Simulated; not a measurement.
# TbN, a composed functional: a self-consistent calculation at fixed positions

Program: an electronic-structure code (development build), plane waves with its own PAW datasets. The cell matches entry 9008735 of the Crystallography Open Database, at 1.049 times its volume per atom.

## Input

Lengths are in Å, energies in eV and positions fractional. Keys for the starting density, mixing and convergence are left out.

```yaml
crystal:
  lattice:
    - [0.0, 2.506305, 2.506305]
    - [2.506305, 0.0, 2.506305]
    - [2.506305, 2.506305, 0.0]
  atoms:
    - { symbol: Tb, position: [0.0, 0.0, 0.0], spin: 6.0 }
    - { symbol: "N", position: [0.5, 0.5, 0.5] }
kpoints:
  mp_grid: { grid: [6, 6, 6], shift: [0, 0, 0] }
magnetization:
  spin_polarized: true
scf:
  occupations: { method: fermi_dirac, width: 0.0428 }
hamiltonian:
  pseudopotentials: { kind: paw }
  xc: { exchange: pbe, correlation: pbe, exx: { coeff: 0.241 } }
basis:
  ecutwfc: 420
```

## Result

- Free energy: -10331.0826 eV per cell, -5165.5413 eV per atom (its zero depends on the PAW datasets)
- Energy extrapolated to zero smearing: -10331.0826 eV per cell
- Valence electrons: 24
- k-points at the start of the run: 16
- Spin: collinear
- Total spin moment of the cell: about 6.0 μB

Electrons near each atom are the smooth valence density's integral over a sphere (radii in Å: Tb 1.40, N 1.02). The spheres may overlap, only waves up to 11 Å⁻¹ are summed, and the values aren't ionic charges. The spin moments are the program's own, from other spheres that don't overlap.

| Atom | Electrons | Spin moment, μB |
|---|---|---|
| Tb 1 | 16.74 | 5.97 |
| N 2 | 4.82 | -0.08 |

Long-wave Fourier components of the smooth valence density, as its integral over the cell times exp(-iG·r), in electrons:

| h k l | d, Å | Re | Im |
|---|---|---|---|
| 0 1 0 | 2.894 | 7.76 | 0.00 |
| 1 0 0 | 2.894 | 7.76 | 0.00 |
| 0 0 1 | 2.894 | 7.76 | 0.00 |
| 1 1 1 | 2.894 | 7.76 | 0.00 |
| 0 1 1 | 2.506 | 12.8 | 0.00 |
| 1 0 1 | 2.506 | 12.8 | 0.00 |
| 1 1 0 | 2.506 | 12.8 | 0.00 |
| 1 -1 0 | 1.772 | 7.86 | 0.00 |
| 0 1 -1 | 1.772 | 7.86 | 0.00 |
| 1 0 -1 | 1.772 | 7.86 | 0.00 |
| 1 2 1 | 1.772 | 7.86 | 0.00 |
| 2 1 1 | 1.772 | 7.86 | 0.00 |
| 1 1 2 | 1.772 | 7.86 | 0.00 |
| 0 2 1 | 1.511 | 3.74 | 0.00 |

This state isn't known to be the ground state. An open f shell has many self-consistent states, and a run often ends in a higher one.
